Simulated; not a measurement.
# MoS2Li, PBE with spin-orbit coupling: a self-consistent calculation at fixed positions

Program: an electronic-structure code (development build), plane waves with its own PAW datasets. The cell is a known structure type with other elements put in, then strained and with its atoms displaced. It was generated, and needn't be a real material.

## Input

Lengths are in Å, energies in eV and positions fractional. Keys for the starting density, mixing and convergence are left out.

```yaml
crystal:
  lattice:
    - [1.759515, 3.079135, -0.0272]
    - [-1.764323, 3.081911, -0.009224]
    - [-0.031312, -0.036631, 6.276012]
  atoms:
    - { symbol: Mo, position: [0.945316, 0.007124, 0.985295], spin: 2, spin_axis: [-0.00499, -0.00584, 0.99997] }
    - { symbol: S, position: [0.408317, 0.308691, 0.213207] }
    - { symbol: S, position: [0.685299, 0.695713, 0.826357] }
    - { symbol: Li, position: [0.905219, 0.044981, 0.485396] }
kpoints:
  mp_grid: { grid: [6, 6, 3], shift: [0.0, 0.5, 0.5] }
magnetization:
  noncollinear: true
  spin_orbit: true
scf:
  occupations: { method: fermi_dirac }
hamiltonian:
  pseudopotentials: { kind: paw_fr }
  xc: pbe
basis:
  ecutwfc: 420
```

## Result

- Free energy: -6967.1575 eV per cell, -1741.7894 eV per atom (its zero depends on the PAW datasets)
- Energy extrapolated to zero smearing: -6967.1086 eV per cell
- Valence electrons: 29
- k-points at the start of the run: 108
- Spin: spinor wavefunctions
- Total spin moment of the cell: about (0.0, 0.0, 0.0) μB

Electrons near each atom are the smooth valence density's integral over a sphere (radii in Å: Mo 1.40, S 1.32, Li 1.40). The spheres may overlap, only waves up to 11 Å⁻¹ are summed, and the values aren't ionic charges. The spin moments are the program's own, under a smooth weight round each atom that overlaps its neighbours', so an atom can show some of a neighbour's spin and they needn't add up to the total.

| Atom | Electrons | Spin moment (x, y, z), μB |
|---|---|---|
| Mo 1 | 13.34 | 0.00, 0.00, 0.02 |
| S 2 | 5.60 | 0.00, 0.00, 0.00 |
| S 3 | 5.98 | 0.00, 0.00, 0.00 |
| Li 4 | 2.65 | 0.00, 0.00, 0.00 |

Long-wave Fourier components of the smooth valence density, as the integral over the cell of the density times exp(-iG·r), in electrons:

| h k l | d, Å | Re | Im |
|---|---|---|---|
| 0 0 1 | 6.275 | 12.9 | 0.42 |
| 0 0 2 | 3.138 | 5.51 | 2.96 |
| 1 1 0 | 3.080 | 6.78 | 3.83 |
| 0 1 0 | 3.061 | 7.81 | -0.87 |
| 1 0 0 | 3.057 | 5.55 | 4.83 |
| 1 1 -1 | 2.778 | 0.79 | 1.97 |
| 1 0 -1 | 2.764 | 7.56 | 0.57 |
| 0 1 1 | 2.754 | 0.87 | 1.35 |
| 1 1 1 | 2.752 | 7.47 | 0.83 |
| 0 1 -1 | 2.748 | 8.71 | 0.06 |
| 1 0 1 | 2.732 | 1.22 | 3.68 |
| 1 1 -2 | 2.211 | 6.26 | 0.89 |
| 1 0 -2 | 2.206 | 8.98 | 1.36 |
| 0 1 2 | 2.194 | 5.80 | 0.81 |

This state isn't known to be the ground state.
